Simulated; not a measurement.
# MnPr3, PBE: a self-consistent calculation at fixed positions

Program: an electronic-structure code (development build), plane waves with its own PAW datasets. The cell is a known structure type with other elements put in, then strained and with its atoms displaced. It was generated, and needn't be a real material.

## Input

Lengths are in Å, energies in eV and positions fractional. Keys for the starting density, mixing and convergence are left out.

```yaml
crystal:
  lattice:
    - [5.32619, -0.185716, -0.168345]
    - [-0.185716, 5.152746, 0.079955]
    - [-0.146961, 0.069799, 4.473381]
  atoms:
    - { symbol: Mn, position: [0.023403, 0.00832, 0.9848] }
    - { symbol: Pr, position: [0.489275, 0.515973, 0.010474] }
    - { symbol: Pr, position: [0.003542, 0.494748, 0.485228] }
    - { symbol: Pr, position: [0.496487, 0.004997, 0.49967] }
kpoints:
  mp_grid: { grid: [4, 4, 4], shift: [0.5, 0.5, 0.5] }
magnetization:
  spin_polarized: false
scf:
  occupations: { method: fermi_dirac }
  lower_state_search: "off"
hamiltonian:
  pseudopotentials: { kind: paw }
  xc: pbe
basis:
  ecutwfc: 420
```

## Result

- Free energy: -24698.5884 eV per cell, -6174.6471 eV per atom (its zero depends on the PAW datasets)
- Energy extrapolated to zero smearing: -24697.9760 eV per cell
- Valence electrons: 54
- k-points at the start of the run: 32
- Spin: not polarised

Electrons near each atom are the smooth valence density's integral over a sphere (radii in Å: Mn 1.40, Pr 1.40). The spheres may overlap, only waves up to 11 Å⁻¹ are summed, and the values aren't ionic charges.

| Atom | Electrons |
|---|---|
| Mn 1 | 13.97 |
| Pr 2 | 10.49 |
| Pr 3 | 10.43 |
| Pr 4 | 10.45 |

Long-wave Fourier components of the smooth valence density, as its integral over the cell times exp(-iG·r), in electrons:

| h k l | d, Å | Re | Im |
|---|---|---|---|
| 1 0 0 | 5.308 | 3.49 | -3.05 |
| 0 1 0 | 5.142 | 3.72 | -0.35 |
| 0 0 1 | 4.465 | 3.98 | -0.18 |
| 1 -1 0 | 3.828 | 4.25 | 0.14 |
| 1 1 0 | 3.571 | 4.34 | -2.53 |
| 1 0 -1 | 3.528 | 4.32 | -2.73 |
| 0 1 1 | 3.419 | 4.65 | 2.59 |
| 0 1 -1 | 3.326 | 4.59 | -1.58 |
| 1 0 1 | 3.316 | 4.72 | -0.87 |
| 1 -1 -1 | 3.006 | 26.6 | -1.21 |
| 1 1 -1 | 2.821 | 24.6 | -3.20 |
| 1 -1 1 | 2.816 | 25.0 | 0.98 |
| 1 1 1 | 2.758 | 24.3 | -1.05 |
| 2 0 0 | 2.654 | 22.8 | -2.15 |

This state isn't known to be the ground state.
